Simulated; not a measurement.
# Ni2O8Cr4, a composed functional: a self-consistent calculation at fixed positions

Program: an electronic-structure code (development build), plane waves with its own PAW datasets. The cell is a slab in vacuum. It was generated, and needn't be a real material.

## Input

Lengths are in Å, energies in eV and positions fractional. Keys for the starting density, mixing and convergence are left out.

```yaml
crystal:
  lattice:
    - [5.966408, 0.0, 0.0]
    - [2.863518, -5.119774, 0.0]
    - [0.0, 0.0, 21.32187927]
  atoms:
    - { symbol: Ni, position: [0.656813, 0.697163, 0.60134846] }
    - { symbol: Ni, position: [0.995214, 0.022012, 0.53978706] }
    - { symbol: O, position: [0.636442, 0.204164, 0.51501379] }
    - { symbol: O, position: [0.823013, 0.38733, 0.40275293] }
    - { symbol: O, position: [0.322335, 0.359429, 0.40868002] }
    - { symbol: O, position: [0.825607, 0.856982, 0.40467528] }
    - { symbol: O, position: [0.387286, 0.839008, 0.39865154] }
    - { symbol: O, position: [0.171653, 0.18577, 0.50998724] }
    - { symbol: O, position: [0.696116, 0.679246, 0.50378623] }
    - { symbol: O, position: [0.191122, 0.667879, 0.50761123] }
    - { symbol: Cr, position: [0.309711, 0.358327, 0.5661583] }
    - { symbol: Cr, position: [0.511588, 0.515004, 0.45502511] }
    - { symbol: Cr, position: [0.000307, 0.529323, 0.4532388] }
    - { symbol: Cr, position: [0.514254, 0.022453, 0.45354042] }
kpoints:
  mp_grid: { grid: [4, 4, 1], shift: [0.0, 0.5, 0.0] }
magnetization:
  spin_polarized: false
scf:
  occupations: { method: fermi_dirac, width: 0.0134 }
  lower_state_search: "off"
hamiltonian:
  pseudopotentials: { kind: paw }
  xc: { exchange: r2scan, correlation: pbe }
efield:
  axis: 3
  dipole_correction: true
  amplitude: -0.199
basis:
  ecutwfc: 500
```

## Result

- Free energy: -29753.0981 eV per cell, -2125.2213 eV per atom (its zero depends on the PAW datasets)
- Energy extrapolated to zero smearing: -29753.0930 eV per cell
- Valence electrons: 140
- k-points at the start of the run: 8
- Spin: not polarised

Electrons near each atom are the smooth valence density's integral over a sphere (radii in Å: Ni 1.38, O 0.95, Cr 1.40). The spheres may overlap, only waves up to 11 Å⁻¹ are summed, and the values aren't ionic charges.

| Atom | Electrons |
|---|---|
| Ni 1 | 17.01 |
| Ni 2 | 17.75 |
| O 3 | 5.72 |
| O 4 | 5.49 |
| O 5 | 5.64 |
| O 6 | 5.51 |
| O 7 | 5.46 |
| O 8 | 5.70 |
| O 9 | 5.71 |
| O 10 | 5.72 |
| Cr 11 | 13.23 |
| Cr 12 | 13.73 |
| Cr 13 | 14.03 |
| Cr 14 | 13.84 |

Long-wave Fourier components of the smooth valence density, as the integral over the cell of the density times exp(-iG·r), in electrons:

| h k l | d, Å | Re | Im |
|---|---|---|---|
| 0 0 1 | 21.322 | -128 | -3.53 |
| 0 0 2 | 10.661 | 94.5 | 6.29 |
| 0 0 3 | 7.107 | -52.2 | -7.63 |
| 0 0 4 | 5.330 | 13.3 | 7.30 |
| 1 0 0 | 5.207 | -11.2 | 5.51 |
| 0 1 0 | 5.120 | -10.9 | 6.01 |
| 1 1 0 | 5.103 | -14.2 | -1.46 |
| 1 0 1 | 5.059 | 6.45 | -2.45 |
| 1 0 -1 | 5.059 | 11.1 | -4.51 |
| 0 1 1 | 4.978 | 6.05 | -1.77 |
| 0 1 -1 | 4.978 | 12.1 | -5.28 |
| 1 1 1 | 4.962 | 15.0 | 0.13 |
| 1 1 -1 | 4.962 | 7.63 | -0.92 |
| 1 0 2 | 4.679 | 0.23 | -5.00 |

This state isn't known to be the ground state. Spin polarisation was switched off, and a magnetic state may lie much lower.
